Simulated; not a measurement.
# DyB2Ru2, r2SCAN: a self-consistent calculation at fixed positions

Program: an electronic-structure code (development build), plane waves with its own PAW datasets. The cell is a known structure type with other elements put in, then strained and with its atoms displaced. It was generated, and needn't be a real material.

## Input

Lengths are in Å, energies in eV and positions fractional. Keys for the starting density, mixing and convergence are left out.

```yaml
crystal:
  lattice:
    - [0.005199, 3.870539, -0.020373]
    - [3.859843, 0.005199, -0.009705]
    - [1.94376, 1.961461, -4.433168]
  atoms:
    - { symbol: Dy, position: [0.036034, 0.035011, 0.988814], spin: 5.0 }
    - { symbol: B, position: [0.360717, 0.35821, 0.26199] }
    - { symbol: B, position: [0.632807, 0.66738, 0.754242] }
    - { symbol: Ru, position: [0.751835, 0.23159, 0.511109], spin: 2.0 }
    - { symbol: Ru, position: [0.220774, 0.776141, 0.510859], spin: 2.0 }
kpoints:
  mp_grid: { grid: [5, 5, 4], shift: [0.0, 0.5, 0.5] }
magnetization:
  spin_polarized: true
scf:
  occupations: { method: fermi_dirac }
hamiltonian:
  pseudopotentials: { kind: paw }
  xc: r2scan
basis:
  ecutwfc: 500
```

## Result

- Free energy: -22714.3674 eV per cell, -4542.8735 eV per atom (its zero depends on the PAW datasets)
- Energy extrapolated to zero smearing: -22714.3193 eV per cell
- Valence electrons: 58
- k-points at the start of the run: 50
- Spin: collinear
- Total spin moment of the cell: about 5.1 μB

Electrons near each atom are the smooth valence density's integral over a sphere (radii in Å: Dy 1.40, B 1.15, Ru 1.40). The spheres may overlap, only waves up to 11 Å⁻¹ are summed, and the values aren't ionic charges. The spin moments are the program's own, from other spheres that don't overlap.

| Atom | Electrons | Spin moment, μB |
|---|---|---|
| Dy 1 | 17.91 | 4.94 |
| B 2 | 2.92 | 0.00 |
| B 3 | 3.03 | 0.00 |
| Ru 4 | 15.70 | 0.02 |
| Ru 5 | 15.69 | 0.02 |

Long-wave Fourier components of the smooth valence density, as its integral over the cell times exp(-iG·r), in electrons:

| h k l | d, Å | Re | Im |
|---|---|---|---|
| 0 0 1 | 4.418 | -9.60 | 2.86 |
| 1 0 1 | 3.559 | 9.08 | -2.15 |
| 0 1 1 | 3.544 | 7.95 | -1.43 |
| 1 0 0 | 3.531 | 13.5 | -3.01 |
| 0 1 0 | 3.530 | 14.8 | -2.97 |
| 1 1 1 | 2.737 | -4.54 | -4.46 |
| 1 -1 0 | 2.729 | -3.09 | -1.74 |
| 1 0 2 | 2.356 | 12.8 | -1.05 |
| 0 1 2 | 2.347 | 13.1 | -1.33 |
| 1 1 2 | 2.338 | 24.6 | -4.21 |
| 0 1 -1 | 2.336 | 9.01 | -3.02 |
| 1 0 -1 | 2.332 | 9.53 | -3.07 |
| 1 -1 1 | 2.326 | 23.9 | 1.20 |
| 1 -1 -1 | 2.318 | 23.9 | 1.77 |

This state isn't known to be the ground state. An open f shell has many self-consistent states, and a run often ends in a higher one.
